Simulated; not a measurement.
# Si6Zr3Cu4, a composed functional: a self-consistent calculation at fixed positions

Program: an electronic-structure code (development build), plane waves with its own PAW datasets. The cell is disordered. It was generated, and needn't be a real material.

## Input

Lengths are in Å, energies in eV and positions fractional. Keys for the starting density, mixing and convergence are left out.

```yaml
crystal:
  lattice:
    - [5.817506, -0.625575, 0.38359]
    - [-0.951506, 6.694928, 0.071154]
    - [0.445792, -1.052558, 5.428167]
  atoms:
    - { symbol: Si, position: [0.225124, 0.660402, 0.649486] }
    - { symbol: Si, position: [0.705905, 0.12748, 0.080206] }
    - { symbol: Zr, position: [0.446035, 0.395758, 0.334439] }
    - { symbol: Si, position: [0.754041, 0.762425, 0.507309] }
    - { symbol: Si, position: [0.194512, 0.641311, 0.238514] }
    - { symbol: Si, position: [0.846926, 0.325636, 0.423258] }
    - { symbol: Si, position: [0.334406, 0.980694, 0.225049] }
    - { symbol: Cu, position: [0.326511, 0.403827, 0.841606] }
    - { symbol: Cu, position: [0.554649, 0.770597, 0.929799] }
    - { symbol: Cu, position: [0.095524, 0.068407, 0.97395] }
    - { symbol: Cu, position: [0.056529, 0.106893, 0.543017] }
    - { symbol: Zr, position: [0.509995, 0.056206, 0.65082] }
    - { symbol: Zr, position: [0.82711, 0.48137, 0.900306] }
kpoints:
  mp_grid: { grid: [3, 3, 4], shift: [0.0, 0.0, 0.0] }
magnetization:
  spin_polarized: false
scf:
  occupations: { method: cold, width: 0.2778 }
  lower_state_search: "off"
hamiltonian:
  pseudopotentials: { kind: paw }
  xc: { exchange: r2scan, correlation: pbe }
basis:
  ecutwfc: 500
```

## Result

- Free energy: -42939.1475 eV per cell, -3303.0113 eV per atom (its zero depends on the PAW datasets)
- Energy extrapolated to zero smearing: -42939.1482 eV per cell
- Valence electrons: 136
- k-points at the start of the run: 19
- Spin: not polarised

Electrons near each atom are the smooth valence density's integral over a sphere (radii in Å: Si 1.40, Zr 1.40, Cu 1.40). The spheres may overlap, only waves up to 11 Å⁻¹ are summed, and the values aren't ionic charges.

| Atom | Electrons |
|---|---|
| Si 1 | 3.64 |
| Si 2 | 3.94 |
| Zr 3 | 10.20 |
| Si 4 | 3.22 |
| Si 5 | 3.67 |
| Si 6 | 3.67 |
| Si 7 | 3.97 |
| Cu 8 | 18.80 |
| Cu 9 | 18.91 |
| Cu 10 | 18.64 |
| Cu 11 | 18.72 |
| Zr 12 | 10.18 |
| Zr 13 | 10.07 |

Long-wave Fourier components of the smooth valence density, as its integral over the cell times exp(-iG·r), in electrons:

| h k l | d, Å | Re | Im |
|---|---|---|---|
| 0 1 0 | 6.478 | 9.71 | -18.3 |
| 1 0 0 | 5.642 | -7.01 | -19.7 |
| 0 0 1 | 5.405 | 19.1 | 28.8 |
| 1 -1 0 | 4.812 | 38.1 | 15.8 |
| 0 1 -1 | 4.510 | -10.0 | 13.0 |
| 1 0 1 | 4.169 | -4.28 | -4.87 |
| 1 -1 1 | 4.069 | -3.68 | 16.5 |
| 0 1 1 | 3.865 | -5.46 | 13.6 |
| 1 1 0 | 3.854 | 3.47 | -22.1 |
| 1 0 -1 | 3.682 | -15.8 | 3.07 |
| 1 -1 -1 | 3.255 | 18.7 | -0.90 |
| 0 2 0 | 3.239 | 15.1 | -6.86 |
| 1 1 -1 | 3.150 | -10.4 | -1.74 |
| 1 1 1 | 3.126 | -2.71 | -21.8 |

This state isn't known to be the ground state.
